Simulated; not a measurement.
# Cu2Bi2Ba2, HSE06: a self-consistent calculation at fixed positions

Program: an electronic-structure code (development build), plane waves with its own PAW datasets. The cell is strained, with displaced atoms. It was generated, and needn't be a real material.

## Input

Lengths are in Å, energies in eV and positions fractional. Keys for the starting density, mixing and convergence are left out.

```yaml
crystal:
  lattice:
    - [4.819878, -0.06548, 0.006869]
    - [-2.466646, 3.933608, 0.019595]
    - [0.013717, 0.053104, 9.616549]
  atoms:
    - { symbol: Cu, position: [0.309806, 0.670797, 0.759612] }
    - { symbol: Cu, position: [0.660809, 0.334666, 0.24993] }
    - { symbol: Bi, position: [0.349036, 0.668357, 0.248596] }
    - { symbol: Bi, position: [0.638645, 0.284062, 0.733474] }
    - { symbol: Ba, position: [0.96962, 0.954629, 0.002724] }
    - { symbol: Ba, position: [0.030691, 0.995449, 0.511995] }
kpoints:
  mp_grid: { grid: [3, 3, 1], shift: [0, 0, 0] }
magnetization:
  spin_polarized: false
scf:
  occupations: { method: fermi_dirac, width: 0.0181 }
hamiltonian:
  pseudopotentials: { kind: paw }
  xc: hse06
basis:
  ecutwfc: 420
```

## Result

The hybrid ran on the mesh above. Its free energy and density were then corrected to a 5×5×2 mesh, by adding the change that a PBE run showed between the two meshes.

- Free energy: -49961.4158 eV per cell, -8326.9026 eV per atom (its zero depends on the PAW datasets)
- Valence electrons: 88
- k-points at the start of the run: 5
- Spin: not polarised

Electrons near each atom are the smooth valence density's integral over a sphere (radii in Å: Cu 1.40, Bi 1.40, Ba 1.40). The spheres may overlap, only waves up to 11 Å⁻¹ are summed, and the values aren't ionic charges.

| Atom | Electrons |
|---|---|
| Cu 1 | 18.53 |
| Cu 2 | 18.44 |
| Bi 3 | 13.06 |
| Bi 4 | 13.10 |
| Ba 5 | 7.35 |
| Ba 6 | 7.36 |

Long-wave Fourier components of the smooth valence density, as the integral over the cell of the density times exp(-iG·r), in electrons:

| h k l | d, Å | Re | Im |
|---|---|---|---|
| 0 0 1 | 9.616 | -0.19 | 0.37 |
| 0 0 2 | 4.808 | -44.4 | -1.71 |
| 1 -1 0 | 4.152 | -18.4 | -2.46 |
| 1 0 0 | 4.048 | -17.1 | -1.87 |
| 0 1 0 | 3.900 | -13.1 | 0.76 |
| 1 -1 -1 | 3.816 | 9.56 | 6.72 |
| 1 -1 1 | 3.807 | -9.42 | -2.21 |
| 1 0 1 | 3.743 | 13.2 | 2.41 |
| 1 0 -1 | 3.720 | -12.7 | -2.26 |
| 0 1 1 | 3.628 | -10.2 | 6.48 |
| 0 1 -1 | 3.599 | 9.36 | -0.39 |
| 0 0 3 | 3.205 | -0.31 | 1.30 |
| 1 -1 -2 | 3.148 | 34.9 | 0.37 |
| 1 -1 2 | 3.137 | 29.3 | -1.02 |

This state isn't known to be the ground state.
